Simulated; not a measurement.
# F5AuO2, a composed functional: a self-consistent calculation at fixed positions

Program: an electronic-structure code (development build), plane waves with its own PAW datasets. The cell is a crystal's, with a point defect. It was generated, and needn't be a real material.

## Input

Lengths are in Å, energies in eV and positions fractional. Keys for the starting density, mixing and convergence are left out.

```yaml
crystal:
  lattice:
    - [4.805965, -0.060544, 0.013829]
    - [-1.074834, 4.879441, 0.088751]
    - [-0.027664, -0.924653, 4.758888]
  atoms:
    - { symbol: F, position: [0.67786, 0.050244, 0.784804] }
    - { symbol: Au, position: [0.003297, 0.994683, 0.99987] }
    - { symbol: F, position: [0.226434, 0.307766, 0.905901] }
    - { symbol: F, position: [0.780193, 0.682179, 0.08863] }
    - { symbol: O, position: [0.454531, 0.567312, 0.436556] }
    - { symbol: O, position: [0.543401, 0.441442, 0.552366] }
    - { symbol: F, position: [0.084356, 0.772585, 0.674848] }
    - { symbol: F, position: [0.927065, 0.230641, 0.328021] }
kpoints:
  mp_grid: { grid: [2, 2, 2], shift: [0, 0, 0] }
magnetization:
  spin_polarized: false
scf:
  occupations: { method: methfessel_paxton, width: 0.0118 }
hamiltonian:
  pseudopotentials: { kind: paw }
  xc:
    exchange: pbe
    correlation: pbe
    exx: { coeff: 0.158, omega: 0.19 }
basis:
  ecutwfc: 420
```

## Result

The hybrid ran on the mesh above. Its free energy and density were then corrected to a 4×4×4 mesh, by adding the change that a PBE run showed between the two meshes.

- Free energy: -18309.3910 eV per cell, -2288.6739 eV per atom (its zero depends on the PAW datasets)
- Valence electrons: 66
- k-points at the start of the run: 8
- Spin: not polarised

Electrons near each atom are the smooth valence density's integral over a sphere (radii in Å: F 0.96, Au 1.40, O 0.95). The spheres may overlap, only waves up to 11 Å⁻¹ are summed, and the values aren't ionic charges.

| Atom | Electrons |
|---|---|
| F 1 | 6.62 |
| Au 2 | 18.94 |
| F 3 | 6.78 |
| F 4 | 6.79 |
| O 5 | 6.30 |
| O 6 | 6.30 |
| F 7 | 6.73 |
| F 8 | 6.70 |

Long-wave Fourier components of the smooth valence density, as its integral over the cell times exp(-iG·r), in electrons:

| h k l | d, Å | Re | Im |
|---|---|---|---|
| 0 1 0 | 4.794 | 8.59 | -1.42 |
| 0 0 1 | 4.776 | 11.8 | 6.21 |
| 1 0 0 | 4.677 | 15.9 | 4.96 |
| 1 -1 0 | 3.816 | 22.3 | 3.46 |
| 0 1 -1 | 3.719 | 19.1 | -6.11 |
| 1 0 -1 | 3.410 | 11.7 | 3.53 |
| 1 0 1 | 3.276 | 21.3 | -1.36 |
| 1 -1 1 | 3.146 | 18.7 | -4.45 |
| 0 1 1 | 3.125 | 14.4 | 5.53 |
| 1 1 0 | 3.018 | 14.5 | 4.96 |
| 1 -1 -1 | 2.840 | 9.66 | 3.19 |
| 1 1 -1 | 2.721 | 5.78 | 2.17 |
| 1 1 1 | 2.409 | -20.4 | 0.68 |
| 0 2 0 | 2.397 | 1.92 | -2.61 |

This state isn't known to be the ground state.
